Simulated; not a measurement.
# As2Cs2H4O8, a composed functional: a self-consistent calculation at fixed positions

Program: an electronic-structure code (development build), plane waves with its own PAW datasets. The cell matches entry 1530078 of the Crystallography Open Database, at 1.042 times its volume per atom.

## Input

Lengths are in Å, energies in eV and positions fractional. Keys for the starting density, mixing and convergence are left out.

```yaml
crystal:
  lattice:
    - [0.0, 5.62827, 3.989416]
    - [0.0, -5.62827, 3.989416]
    - [5.837625, 0.0, -3.989416]
  atoms:
    - { symbol: As, position: [0.0, 0.0, 0.0] }
    - { symbol: As, position: [0.75, 0.25, 0.5] }
    - { symbol: Cs, position: [0.4877, 0.4877, 0.0] }
    - { symbol: Cs, position: [0.2377, 0.7377, 0.5] }
    - { symbol: H, position: [0.0057, 0.6463, 0.9194] }
    - { symbol: H, position: [0.7269, 0.0863, 0.0806] }
    - { symbol: H, position: [0.8363, 0.9769, 0.5806] }
    - { symbol: H, position: [0.3963, 0.2557, 0.4194] }
    - { symbol: O, position: [0.2167, 0.2729, 0.2388] }
    - { symbol: O, position: [0.0341, 0.9779, 0.7612] }
    - { symbol: O, position: [0.7279, 0.2841, 0.2612] }
    - { symbol: O, position: [0.0229, 0.4667, 0.7388] }
    - { symbol: O, position: [0.0244, 0.7852, 0.0554] }
    - { symbol: O, position: [0.7298, 0.969, 0.9446] }
    - { symbol: O, position: [0.719, 0.9798, 0.4446] }
    - { symbol: O, position: [0.5352, 0.2744, 0.5554] }
kpoints:
  mp_grid: { grid: [3, 3, 3], shift: [0.0, 0.0, 0.0] }
magnetization:
  spin_polarized: false
scf:
  occupations: { method: tetrahedron }
  lower_state_search: "off"
hamiltonian:
  pseudopotentials: { kind: paw }
  xc: { exchange: r2scan, correlation: pbe }
basis:
  ecutwfc: 500
```

## Result

- Free energy: -25714.0867 eV per cell, -1607.1304 eV per atom (its zero depends on the PAW datasets)
- Valence electrons: 100
- k-points at the start of the run: 8
- Spin: not polarised

Electrons near each atom are the smooth valence density's integral over a sphere (radii in Å: As 1.40, Cs 1.40, H 0.66, O 0.95). The spheres may overlap, only waves up to 11 Å⁻¹ are summed, and the values aren't ionic charges.

| Atom | Electrons |
|---|---|
| As 1 | 16.37 |
| As 2 | 16.37 |
| Cs 3 | 6.70 |
| Cs 4 | 6.70 |
| H 5 | 0.89 |
| H 6 | 0.89 |
| H 7 | 0.89 |
| H 8 | 0.89 |
| O 9 | 5.74 |
| O 10 | 5.74 |
| O 11 | 5.74 |
| O 12 | 5.74 |
| O 13 | 5.95 |
| O 14 | 5.95 |
| O 15 | 5.95 |
| O 16 | 5.95 |

Long-wave Fourier components of the smooth valence density, as its integral over the cell times exp(-iG·r), in electrons:

| h k l | d, Å | Re | Im |
|---|---|---|---|
| 0 1 0 | 5.686 | 16.4 | -17.3 |
| 0 1 -1 | 5.686 | 17.3 | 16.4 |
| 1 0 0 | 5.686 | 17.3 | 16.4 |
| 1 0 -1 | 5.686 | 16.4 | -17.3 |
| 1 -1 1 | 4.052 | 33.7 | 0.00 |
| 1 -1 -1 | 4.052 | 33.7 | 0.00 |
| 0 1 1 | 3.340 | 2.25 | 17.3 |
| 0 1 -2 | 3.340 | 17.3 | -2.25 |
| 1 0 1 | 3.340 | 17.3 | -2.25 |
| 1 0 -2 | 3.340 | 2.25 | 17.3 |
| 1 1 0 | 3.294 | 27.7 | 19.5 |
| 1 1 -2 | 3.294 | 27.7 | 19.5 |
| 1 -2 0 | 3.260 | 17.4 | -1.25 |
| 1 -2 1 | 3.260 | 1.25 | 17.4 |

This state isn't known to be the ground state.
